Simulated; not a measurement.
# Tl4Sr2, HSE06: a self-consistent calculation at fixed positions

Program: an electronic-structure code (development build), plane waves with its own PAW datasets. The cell matches entry 1527561 of the Crystallography Open Database, at 0.975 times its volume per atom.

## Input

Lengths are in Å, energies in eV and positions fractional. Keys for the starting density, mixing and convergence are left out.

```yaml
crystal:
  lattice:
    - [2.515675, 4.357273, 0.0]
    - [-2.515675, 4.357273, 0.0]
    - [0.0, 0.0, 8.14793]
  atoms:
    - { symbol: Tl, position: [0.3333, 0.3334, 0.452] }
    - { symbol: Tl, position: [0.6666, 0.6667, 0.952] }
    - { symbol: Tl, position: [0.3333, 0.3334, 0.048] }
    - { symbol: Tl, position: [0.6667, 0.6667, 0.548] }
    - { symbol: Sr, position: [0.0, 0.0, 0.25] }
    - { symbol: Sr, position: [0.0, 0.0, 0.75] }
kpoints:
  mp_grid: { grid: [3, 3, 1], shift: [0, 0, 0] }
magnetization:
  spin_polarized: false
scf:
  occupations: { method: fermi_dirac }
hamiltonian:
  pseudopotentials: { kind: paw }
  xc: hse06
basis:
  ecutwfc: 420
```

## Result

The hybrid ran on the mesh above. Its free energy and density were then corrected to a 4×4×3 mesh, by adding the change that a PBE run showed between the two meshes.

- Free energy: -52886.3597 eV per cell, -8814.3933 eV per atom (its zero depends on the PAW datasets)
- Valence electrons: 72
- k-points at the start of the run: 4
- Spin: not polarised

Electrons near each atom are the smooth valence density's integral over a sphere (radii in Å: Tl 1.40, Sr 1.40). The spheres may overlap, only waves up to 11 Å⁻¹ are summed, and the values aren't ionic charges.

| Atom | Electrons |
|---|---|
| Tl 1 | 11.39 |
| Tl 2 | 11.39 |
| Tl 3 | 11.39 |
| Tl 4 | 11.39 |
| Sr 5 | 8.03 |
| Sr 6 | 8.03 |

Long-wave Fourier components of the smooth valence density, as its integral over the cell times exp(-iG·r), in electrons:

| h k l | d, Å | Re | Im |
|---|---|---|---|
| 0 1 0 | 4.357 | -5.96 | 0.01 |
| 1 0 0 | 4.357 | -5.96 | 0.00 |
| 1 1 0 | 4.357 | -5.96 | 0.00 |
| 0 0 2 | 4.074 | 17.4 | 0.00 |
| 0 1 1 | 3.842 | -8.97 | 0.00 |
| 0 1 -1 | 3.842 | 8.97 | 0.00 |
| 1 0 1 | 3.842 | -8.98 | 0.00 |
| 1 0 -1 | 3.842 | 8.97 | 0.00 |
| 1 1 1 | 3.842 | 8.98 | 0.00 |
| 1 1 -1 | 3.842 | -8.97 | 0.00 |
| 0 1 2 | 2.976 | -20.4 | 0.00 |
| 0 1 -2 | 2.976 | -20.4 | 0.00 |
| 1 0 2 | 2.976 | -20.3 | 0.00 |
| 1 0 -2 | 2.976 | -20.3 | 0.00 |

This state isn't known to be the ground state.
